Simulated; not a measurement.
# Br8Ba4, r2SCAN: a self-consistent calculation at fixed positions

Program: an electronic-structure code (development build), plane waves with its own PAW datasets. The cell is a known structure type with other elements put in, at an estimated volume. It was generated, and needn't be a real material.

## Input

Lengths are in Å, energies in eV and positions fractional. Keys for the starting density, mixing and convergence are left out.

```yaml
crystal:
  lattice:
    - [8.207459, 0.0, 0.0]
    - [0.0, 4.879215, 0.0]
    - [0.0, 0.0, 9.838463]
  atoms:
    - { symbol: Br, position: [0.1393, 0.25, 0.4265] }
    - { symbol: Br, position: [0.3607, 0.75, 0.9265] }
    - { symbol: Br, position: [0.6393, 0.25, 0.0735] }
    - { symbol: Br, position: [0.8607, 0.75, 0.5735] }
    - { symbol: Ba, position: [0.2366, 0.25, 0.1215] }
    - { symbol: Ba, position: [0.2634, 0.75, 0.6215] }
    - { symbol: Ba, position: [0.7366, 0.25, 0.3785] }
    - { symbol: Ba, position: [0.7634, 0.75, 0.8785] }
    - { symbol: Br, position: [0.029, 0.25, 0.8387] }
    - { symbol: Br, position: [0.471, 0.75, 0.3387] }
    - { symbol: Br, position: [0.529, 0.25, 0.6613] }
    - { symbol: Br, position: [0.971, 0.75, 0.1613] }
kpoints:
  mp_grid: { grid: [3, 4, 2], shift: [0.0, 0.0, 0.0] }
magnetization:
  spin_polarized: false
scf:
  occupations: { method: cold, width: 0.0801 }
  lower_state_search: "off"
hamiltonian:
  pseudopotentials: { kind: paw }
  xc: r2scan
basis:
  ecutwfc: 500
```

## Result

- Free energy: -46231.0259 eV per cell, -3852.5855 eV per atom (its zero depends on the PAW datasets)
- Energy extrapolated to zero smearing: -46231.0259 eV per cell
- Valence electrons: 96
- k-points at the start of the run: 12
- Spin: not polarised

Electrons near each atom are the smooth valence density's integral over a sphere (radii in Å: Br 1.40, Ba 1.40). The spheres may overlap, only waves up to 11 Å⁻¹ are summed, and the values aren't ionic charges.

| Atom | Electrons |
|---|---|
| Br 1 | 6.18 |
| Br 2 | 6.18 |
| Br 3 | 6.18 |
| Br 4 | 6.18 |
| Ba 5 | 7.32 |
| Ba 6 | 7.32 |
| Ba 7 | 7.32 |
| Ba 8 | 7.32 |
| Br 9 | 6.14 |
| Br 10 | 6.14 |
| Br 11 | 6.14 |
| Br 12 | 6.14 |

Long-wave Fourier components of the smooth valence density, as its integral over the cell times exp(-iG·r), in electrons:

| h k l | d, Å | Re | Im |
|---|---|---|---|
| 1 0 1 | 6.302 | 0.52 | 0.00 |
| 1 0 -1 | 6.302 | 0.52 | 0.00 |
| 0 0 2 | 4.919 | 4.60 | 0.00 |
| 0 1 1 | 4.371 | -7.93 | 0.00 |
| 0 1 -1 | 4.371 | 7.93 | 0.00 |
| 1 0 2 | 4.219 | -7.32 | 0.00 |
| 1 0 -2 | 4.219 | 7.32 | 0.00 |
| 2 0 0 | 4.104 | -7.33 | 0.00 |
| 1 1 1 | 3.858 | -4.27 | 0.00 |
| 1 1 -1 | 3.858 | -4.27 | 0.00 |
| 1 -1 1 | 3.858 | 4.27 | 0.00 |
| 1 -1 -1 | 3.858 | 4.27 | 0.00 |
| 2 0 1 | 3.788 | -4.64 | 0.00 |
| 2 0 -1 | 3.788 | 4.64 | 0.00 |

This state isn't known to be the ground state.
